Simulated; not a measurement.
# Nb4Ni4Ge4, PBE: a self-consistent calculation at fixed positions

Program: an electronic-structure code (development build), plane waves with its own PAW datasets. The cell is strained, with displaced atoms. It was generated, and needn't be a real material.

## Input

Lengths are in Å, energies in eV and positions fractional. Keys for the starting density, mixing and convergence are left out.

```yaml
crystal:
  lattice:
    - [6.446159, -0.011763, -0.068087]
    - [-0.007024, 3.780852, -0.078825]
    - [-0.077863, -0.150958, 7.213927]
  atoms:
    - { symbol: Nb, position: [0.032872, 0.202242, 0.685342] }
    - { symbol: Nb, position: [0.488185, 0.762981, 0.170327] }
    - { symbol: Nb, position: [0.512137, 0.243857, 0.823021] }
    - { symbol: Nb, position: [0.972596, 0.768854, 0.311519] }
    - { symbol: Ni, position: [0.152355, 0.219744, 0.058705] }
    - { symbol: Ni, position: [0.338093, 0.772276, 0.566566] }
    - { symbol: Ni, position: [0.648794, 0.265891, 0.42536] }
    - { symbol: Ni, position: [0.821399, 0.757378, 0.923209] }
    - { symbol: Ge, position: [0.310107, 0.254695, 0.39259] }
    - { symbol: Ge, position: [0.241347, 0.715957, 0.915774] }
    - { symbol: Ge, position: [0.787006, 0.271617, 0.12733] }
    - { symbol: Ge, position: [0.713458, 0.765744, 0.580489] }
kpoints:
  mp_grid: { grid: [3, 5, 3], shift: [0.0, 0.5, 0.0] }
magnetization:
  spin_polarized: false
scf:
  occupations: { method: fermi_dirac }
  lower_state_search: "off"
hamiltonian:
  pseudopotentials: { kind: paw }
  xc: pbe
basis:
  ecutwfc: 420
```

## Result

- Free energy: -58752.3154 eV per cell, -4896.0263 eV per atom (its zero depends on the PAW datasets)
- Energy extrapolated to zero smearing: -58752.1940 eV per cell
- Valence electrons: 180
- k-points at the start of the run: 23
- Spin: not polarised

Electrons near each atom are the smooth valence density's integral over a sphere (radii in Å: Nb 1.40, Ni 1.38, Ge 1.40). The spheres may overlap, only waves up to 11 Å⁻¹ are summed, and the values aren't ionic charges.

| Atom | Electrons |
|---|---|
| Nb 1 | 11.15 |
| Nb 2 | 11.41 |
| Nb 3 | 11.25 |
| Nb 4 | 11.31 |
| Ni 5 | 18.09 |
| Ni 6 | 18.02 |
| Ni 7 | 18.31 |
| Ni 8 | 17.84 |
| Ge 9 | 13.55 |
| Ge 10 | 13.71 |
| Ge 11 | 13.60 |
| Ge 12 | 13.54 |

Long-wave Fourier components of the smooth valence density, as the integral over the cell of the density times exp(-iG·r), in electrons:

| h k l | d, Å | Re | Im |
|---|---|---|---|
| 0 0 1 | 7.208 | 0.72 | -3.47 |
| 1 0 0 | 6.445 | -6.16 | 0.52 |
| 1 0 -1 | 4.857 | 18.7 | -2.27 |
| 1 0 1 | 4.754 | 26.4 | -1.77 |
| 0 1 0 | 3.778 | 5.64 | 0.33 |
| 0 0 2 | 3.604 | 30.2 | 2.55 |
| 0 1 -1 | 3.405 | 18.8 | -2.10 |
| 0 1 1 | 3.290 | -22.5 | 2.56 |
| 1 -1 0 | 3.266 | 5.25 | -1.82 |
| 1 1 0 | 3.253 | 1.17 | -3.55 |
| 2 0 0 | 3.223 | -31.5 | 2.30 |
| 1 0 -2 | 3.175 | -0.87 | 0.36 |
| 1 0 2 | 3.117 | -6.99 | -9.48 |
| 1 1 -1 | 3.019 | -9.58 | -1.11 |

This state isn't known to be the ground state. Spin polarisation was switched off, and a magnetic state may lie much lower.
